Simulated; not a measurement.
# OsO6C3H3, RPBE: a self-consistent calculation at fixed positions

Program: an electronic-structure code (development build), plane waves with its own PAW datasets. The cell is a known structure type with other elements put in, at an estimated volume. It was generated, and needn't be a real material.

## Input

Lengths are in Å, energies in eV and positions fractional. Keys for the starting density, mixing and convergence are left out.

```yaml
crystal:
  lattice:
    - [4.996702, 2.884842, 1.270541]
    - [-4.996702, 2.884842, 1.270541]
    - [0.0, -5.769694, 1.270541]
  atoms:
    - { symbol: Os, position: [0.8458, 0.8457, 0.8458] }
    - { symbol: O, position: [0.9631, 0.5658, 0.9631] }
    - { symbol: O, position: [0.9631, 0.9631, 0.5658] }
    - { symbol: O, position: [0.5658, 0.9631, 0.9631] }
    - { symbol: O, position: [0.2575, 0.514, 0.2575] }
    - { symbol: O, position: [0.2575, 0.2575, 0.514] }
    - { symbol: O, position: [0.514, 0.2575, 0.2575] }
    - { symbol: C, position: [0.2319, 0.6942, 0.2319] }
    - { symbol: C, position: [0.2319, 0.2319, 0.6942] }
    - { symbol: C, position: [0.6942, 0.2319, 0.2319] }
    - { symbol: H, position: [0.468779, 0.984352, 0.468779] }
    - { symbol: H, position: [0.468779, 0.468779, 0.984351] }
    - { symbol: H, position: [0.984352, 0.468779, 0.468779] }
kpoints:
  mp_grid: { grid: [5, 5, 5], shift: [0.5, 0.5, 0.5] }
magnetization:
  spin_polarized: false
scf:
  occupations: { method: methfessel_paxton, width: 0.0175 }
  lower_state_search: "off"
hamiltonian:
  pseudopotentials: { kind: paw }
  xc: rpbe
basis:
  ecutwfc: 420
```

## Result

- Free energy: -15604.5901 eV per cell, -1200.3531 eV per atom (its zero depends on the PAW datasets)
- Energy extrapolated to zero smearing: -15604.5902 eV per cell
- Valence electrons: 67
- k-points at the start of the run: 39
- Spin: not polarised

Electrons near each atom are the smooth valence density's integral over a sphere (radii in Å: Os 1.40, O 0.95, C 1.06, H 0.66). The spheres may overlap, only waves up to 11 Å⁻¹ are summed, and the values aren't ionic charges.

| Atom | Electrons |
|---|---|
| Os 1 | 14.22 |
| O 2 | 6.11 |
| O 3 | 6.11 |
| O 4 | 6.11 |
| O 5 | 6.05 |
| O 6 | 6.05 |
| O 7 | 6.05 |
| C 8 | 6.38 |
| C 9 | 6.38 |
| C 10 | 6.38 |
| H 11 | 1.00 |
| H 12 | 1.00 |
| H 13 | 1.00 |

Long-wave Fourier components of the smooth valence density, as its integral over the cell times exp(-iG·r), in electrons:

| h k l | d, Å | Re | Im |
|---|---|---|---|
| 0 1 -1 | 4.997 | 10.6 | 0.01 |
| 1 -1 0 | 4.997 | 10.6 | -0.01 |
| 1 0 -1 | 4.997 | 10.6 | 0.00 |
| 1 0 0 | 3.488 | 4.51 | 0.70 |
| 0 0 1 | 3.488 | 4.51 | 0.70 |
| 0 1 0 | 3.488 | 4.51 | 0.70 |
| 1 -2 1 | 2.885 | -4.70 | -1.18 |
| 1 1 -2 | 2.885 | -4.70 | -1.16 |
| 2 -1 -1 | 2.885 | -4.70 | 1.16 |
| 1 -1 1 | 2.860 | -9.07 | 14.1 |
| 1 1 -1 | 2.860 | -9.08 | 14.1 |
| 1 -1 -1 | 2.860 | -9.08 | -14.1 |
| 0 2 -2 | 2.498 | 16.2 | 0.01 |
| 2 -2 0 | 2.498 | 16.2 | -0.01 |

This state isn't known to be the ground state.
